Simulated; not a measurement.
# Se6Cu6, PBE: a self-consistent calculation at fixed positions

Program: an electronic-structure code (development build), plane waves with its own PAW datasets. The cell is a slab in vacuum. It was generated, and needn't be a real material.

## Input

Lengths are in Å, energies in eV and positions fractional. Keys for the starting density, mixing and convergence are left out.

```yaml
crystal:
  lattice:
    - [3.859469, 0.0, 0.0]
    - [0.028079, -16.638188, 0.0]
    - [0.0, 0.0, 10.628506]
  atoms:
    - { symbol: Se, position: [0.752659, 0.070188, 0.151783] }
    - { symbol: Se, position: [0.760426, 0.56884, 0.147879] }
    - { symbol: Se, position: [0.762602, 0.41712, 0.162509] }
    - { symbol: Se, position: [0.726562, 0.933851, 0.151603] }
    - { symbol: Cu, position: [0.270542, 0.102634, 0.043166] }
    - { symbol: Cu, position: [0.26982, 0.616112, 0.261293] }
    - { symbol: Cu, position: [0.255866, 0.386147, 0.052995] }
    - { symbol: Cu, position: [0.224103, 0.890365, 0.256812] }
    - { symbol: Cu, position: [0.236536, 0.754809, 0.044289] }
    - { symbol: Cu, position: [0.233109, 0.251897, 0.250059] }
    - { symbol: Se, position: [0.241872, 0.258834, 0.056401] }
    - { symbol: Se, position: [0.298967, 0.752829, 0.255829] }
kpoints:
  mp_grid: { grid: [5, 1, 1], shift: [0.5, 0.5, 0.0] }
magnetization:
  spin_polarized: false
scf:
  occupations: { method: fermi_dirac }
  lower_state_search: "off"
hamiltonian:
  pseudopotentials: { kind: paw }
  xc: pbe
basis:
  ecutwfc: 420
```

## Result

- Free energy: -72559.8907 eV per cell, -6046.6576 eV per atom (its zero depends on the PAW datasets)
- Energy extrapolated to zero smearing: -72559.8118 eV per cell
- Valence electrons: 210
- k-points at the start of the run: 3
- Spin: not polarised

Electrons near each atom are the smooth valence density's integral over a sphere (radii in Å: Se 1.40, Cu 1.40). The spheres may overlap, only waves up to 11 Å⁻¹ are summed, and the values aren't ionic charges.

| Atom | Electrons |
|---|---|
| Se 1 | 15.18 |
| Se 2 | 14.94 |
| Se 3 | 14.98 |
| Se 4 | 15.14 |
| Cu 5 | 18.48 |
| Cu 6 | 18.51 |
| Cu 7 | 18.88 |
| Cu 8 | 18.60 |
| Cu 9 | 18.17 |
| Cu 10 | 18.45 |
| Se 11 | 15.39 |
| Se 12 | 15.11 |

Long-wave Fourier components of the smooth valence density, as its integral over the cell times exp(-iG·r), in electrons:

| h k l | d, Å | Re | Im |
|---|---|---|---|
| 0 1 0 | 16.638 | 1.75 | -0.72 |
| 0 0 1 | 10.629 | 100 | -143 |
| 0 1 1 | 8.957 | 14.1 | -21.1 |
| 0 1 -1 | 8.957 | -10.1 | -21.0 |
| 0 2 0 | 8.319 | -16.1 | 5.08 |
| 0 2 1 | 6.551 | 1.41 | 8.22 |
| 0 2 -1 | 6.551 | -7.04 | -2.54 |
| 0 3 0 | 5.546 | 9.70 | -2.27 |
| 0 0 2 | 5.314 | -31.4 | -85.2 |
| 0 1 2 | 5.062 | -15.0 | -31.3 |
| 0 1 -2 | 5.062 | 18.1 | -30.2 |
| 0 3 1 | 4.917 | 27.0 | -39.1 |
| 0 3 -1 | 4.917 | -16.2 | -26.0 |
| 0 2 2 | 4.479 | -0.15 | -18.8 |

This state isn't known to be the ground state.
